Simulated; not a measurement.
# BaPdO3, r2SCANh: a self-consistent calculation at fixed positions

Program: an electronic-structure code (development build), plane waves with its own PAW datasets. The cell is a known structure type with other elements put in, at an estimated volume. It was generated, and needn't be a real material.

## Input

Lengths are in Å, energies in eV and positions fractional. Keys for the starting density, mixing and convergence are left out.

```yaml
crystal:
  lattice:
    - [4.04671579, 0.0, 0.0]
    - [0.0, 4.04671579, 0.0]
    - [0.0, 0.0, 4.04671579]
  atoms:
    - { symbol: Ba, position: [0.5, 0.5, 0.5] }
    - { symbol: Pd, position: [0.0, 0.0, 0.0] }
    - { symbol: O, position: [0.0, 0.5, 0.0] }
    - { symbol: O, position: [0.5, 0.0, 0.0] }
    - { symbol: O, position: [0.0, 0.0, 0.5] }
kpoints:
  mp_grid: { grid: [3, 3, 3], shift: [0, 0, 0] }
magnetization:
  spin_polarized: false
scf:
  occupations: { method: cold, width: 0.0703 }
hamiltonian:
  pseudopotentials: { kind: paw }
  xc: r2scanh
basis:
  ecutwfc: 500
```

## Result

The hybrid ran on the mesh above. Its free energy and density were then corrected to a 5×5×5 mesh, by adding the change that an r2SCAN run showed between the two meshes.

- Free energy: -14654.1241 eV per cell, -2930.8248 eV per atom (its zero depends on the PAW datasets)
- Valence electrons: 46
- k-points at the start of the run: 4
- Spin: not polarised

Electrons near each atom are the smooth valence density's integral over a sphere (radii in Å: Ba 1.40, Pd 1.40, O 0.95). The spheres may overlap, only waves up to 11 Å⁻¹ are summed, and the values aren't ionic charges.

| Atom | Electrons |
|---|---|
| Ba 1 | 7.39 |
| Pd 2 | 17.67 |
| O 3 | 5.66 |
| O 4 | 5.66 |
| O 5 | 5.66 |

Long-wave Fourier components of the smooth valence density, as its integral over the cell times exp(-iG·r), in electrons:

| h k l | d, Å | Re | Im |
|---|---|---|---|
| 0 0 1 | 4.047 | 13.5 | 0.00 |
| 0 1 0 | 4.047 | 13.5 | 0.00 |
| 1 0 0 | 4.047 | 13.5 | 0.00 |
| 0 1 1 | 2.861 | 9.69 | 0.00 |
| 0 1 -1 | 2.861 | 9.69 | 0.00 |
| 1 0 1 | 2.861 | 9.69 | 0.00 |
| 1 0 -1 | 2.861 | 9.69 | 0.00 |
| 1 1 0 | 2.861 | 9.69 | 0.00 |
| 1 -1 0 | 2.861 | 9.69 | 0.00 |
| 1 1 1 | 2.336 | -3.73 | 0.00 |
| 1 1 -1 | 2.336 | -3.73 | 0.00 |
| 1 -1 1 | 2.336 | -3.73 | 0.00 |
| 1 -1 -1 | 2.336 | -3.73 | 0.00 |
| 0 0 2 | 2.023 | 17.6 | 0.00 |

This state isn't known to be the ground state.
